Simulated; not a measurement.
# NdAg2In, PBE: a self-consistent calculation at fixed positions

Program: an electronic-structure code (development build), plane waves with its own PAW datasets. The cell is strained, with displaced atoms. It was generated, and needn't be a real material.

## Input

Lengths are in Å, energies in eV and positions fractional. Keys for the starting density, mixing and convergence are left out.

```yaml
crystal:
  lattice:
    - [-0.030316, 3.419895, 3.494446]
    - [3.422606, 0.006016, 3.458114]
    - [3.357011, 3.317968, 0.071611]
  atoms:
    - { symbol: Nd, position: [0.500654, 0.503069, 0.508506] }
    - { symbol: Ag, position: [0.261849, 0.241528, 0.243906] }
    - { symbol: Ag, position: [0.76241, 0.741805, 0.734388] }
    - { symbol: In, position: [0.981027, 0.021194, 0.994376] }
kpoints:
  mp_grid: { grid: [5, 5, 5], shift: [0.0, 0.0, 0.5] }
magnetization:
  spin_polarized: false
scf:
  occupations: { method: fermi_dirac }
  lower_state_search: "off"
hamiltonian:
  pseudopotentials: { kind: paw }
  xc: pbe
basis:
  ecutwfc: 420
```

## Result

- Free energy: -28109.1206 eV per cell, -7027.2802 eV per atom (its zero depends on the PAW datasets)
- Energy extrapolated to zero smearing: -28108.8288 eV per cell
- Valence electrons: 65
- k-points at the start of the run: 63
- Spin: not polarised

Electrons near each atom are the smooth valence density's integral over a sphere (radii in Å: Nd 1.40, Ag 1.40, In 1.40). The spheres may overlap, only waves up to 11 Å⁻¹ are summed, and the values aren't ionic charges.

| Atom | Electrons |
|---|---|
| Nd 1 | 11.69 |
| Ag 2 | 18.24 |
| Ag 3 | 18.24 |
| In 4 | 11.59 |

Long-wave Fourier components of the smooth valence density, as its integral over the cell times exp(-iG·r), in electrons:

| h k l | d, Å | Re | Im |
|---|---|---|---|
| 1 0 0 | 3.995 | 0.52 | 1.15 |
| 1 1 1 | 3.946 | 1.39 | 0.91 |
| 0 1 0 | 3.938 | 0.51 | -1.06 |
| 0 0 1 | 3.837 | -0.25 | 0.72 |
| 1 1 0 | 3.439 | -11.5 | 0.36 |
| 0 1 1 | 3.404 | -11.3 | -4.68 |
| 1 0 1 | 3.364 | -11.6 | 1.06 |
| 2 1 1 | 2.444 | 31.9 | -0.20 |
| 1 2 1 | 2.433 | 31.7 | 0.90 |
| 1 -1 0 | 2.427 | 31.4 | -1.11 |
| 1 0 -1 | 2.406 | 31.2 | -2.26 |
| 0 1 -1 | 2.367 | 30.7 | -1.16 |
| 1 1 2 | 2.359 | 30.5 | 2.04 |
| 2 2 1 | 2.087 | 1.09 | 0.38 |

This state isn't known to be the ground state.
